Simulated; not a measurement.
# Zn5Ho, r2SCAN: a self-consistent calculation at fixed positions

Program: an electronic-structure code (development build), plane waves with its own PAW datasets. The cell is a known structure type with other elements put in, at an estimated volume. It was generated, and needn't be a real material.

## Input

Lengths are in Å, energies in eV and positions fractional. Keys for the starting density, mixing and convergence are left out.

```yaml
crystal:
  lattice:
    - [2.584151, 4.475881, 0.0]
    - [-2.584151, 4.475881, 0.0]
    - [0.0, 0.0, 4.269242]
  atoms:
    - { symbol: Zn, position: [0.3333, 0.3334, 0.0] }
    - { symbol: Zn, position: [0.6666, 0.6667, 0.0] }
    - { symbol: Zn, position: [0.5, 0.5, 0.5] }
    - { symbol: Zn, position: [0.5, 0.0, 0.5] }
    - { symbol: Zn, position: [0.0, 0.5, 0.5] }
    - { symbol: Ho, position: [0.0, 0.0, 0.0] }
kpoints:
  mp_grid: { grid: [4, 4, 4], shift: [0.0, 0.0, 0.5] }
magnetization:
  spin_polarized: false
scf:
  occupations: { method: fermi_dirac, width: 0.0795 }
  lower_state_search: standard
hamiltonian:
  pseudopotentials: { kind: paw }
  xc: r2scan
basis:
  ecutwfc: 500
```

## Result

- Free energy: -27958.0853 eV per cell, -4659.6809 eV per atom (its zero depends on the PAW datasets)
- Energy extrapolated to zero smearing: -27957.9242 eV per cell
- Valence electrons: 81
- k-points at the start of the run: 32 (the crystal's symmetry wasn't imposed)
- Spin: not polarised

Electrons near each atom are the smooth valence density's integral over a sphere (radii in Å: Zn 1.40, Ho 1.40). The spheres may overlap, only waves up to 11 Å⁻¹ are summed, and the values aren't ionic charges.

| Atom | Electrons |
|---|---|
| Zn 1 | 11.48 |
| Zn 2 | 11.48 |
| Zn 3 | 11.49 |
| Zn 4 | 11.49 |
| Zn 5 | 11.49 |
| Ho 6 | 18.89 |

Long-wave Fourier components of the smooth valence density, as the integral over the cell of the density times exp(-iG·r), in electrons:

| h k l | d, Å | Re | Im |
|---|---|---|---|
| 1 1 0 | 4.476 | -3.35 | 0.00 |
| 0 1 0 | 4.476 | -3.36 | 0.00 |
| 1 0 0 | 4.476 | -3.36 | 0.00 |
| 0 0 1 | 4.269 | 6.47 | 0.00 |
| 1 1 1 | 3.089 | 13.8 | 0.00 |
| 1 1 -1 | 3.089 | 13.8 | 0.00 |
| 0 1 1 | 3.089 | 13.8 | 0.00 |
| 0 1 -1 | 3.089 | 13.8 | 0.00 |
| 1 0 1 | 3.089 | 13.8 | 0.00 |
| 1 0 -1 | 3.089 | 13.8 | 0.00 |
| 1 2 0 | 2.584 | 19.8 | 0.00 |
| 2 1 0 | 2.584 | 19.8 | 0.00 |
| 1 -1 0 | 2.584 | 19.8 | 0.01 |
| 2 2 0 | 2.238 | 24.6 | 0.00 |

This state isn't known to be the ground state. Spin polarisation was switched off, and a magnetic state may lie much lower.
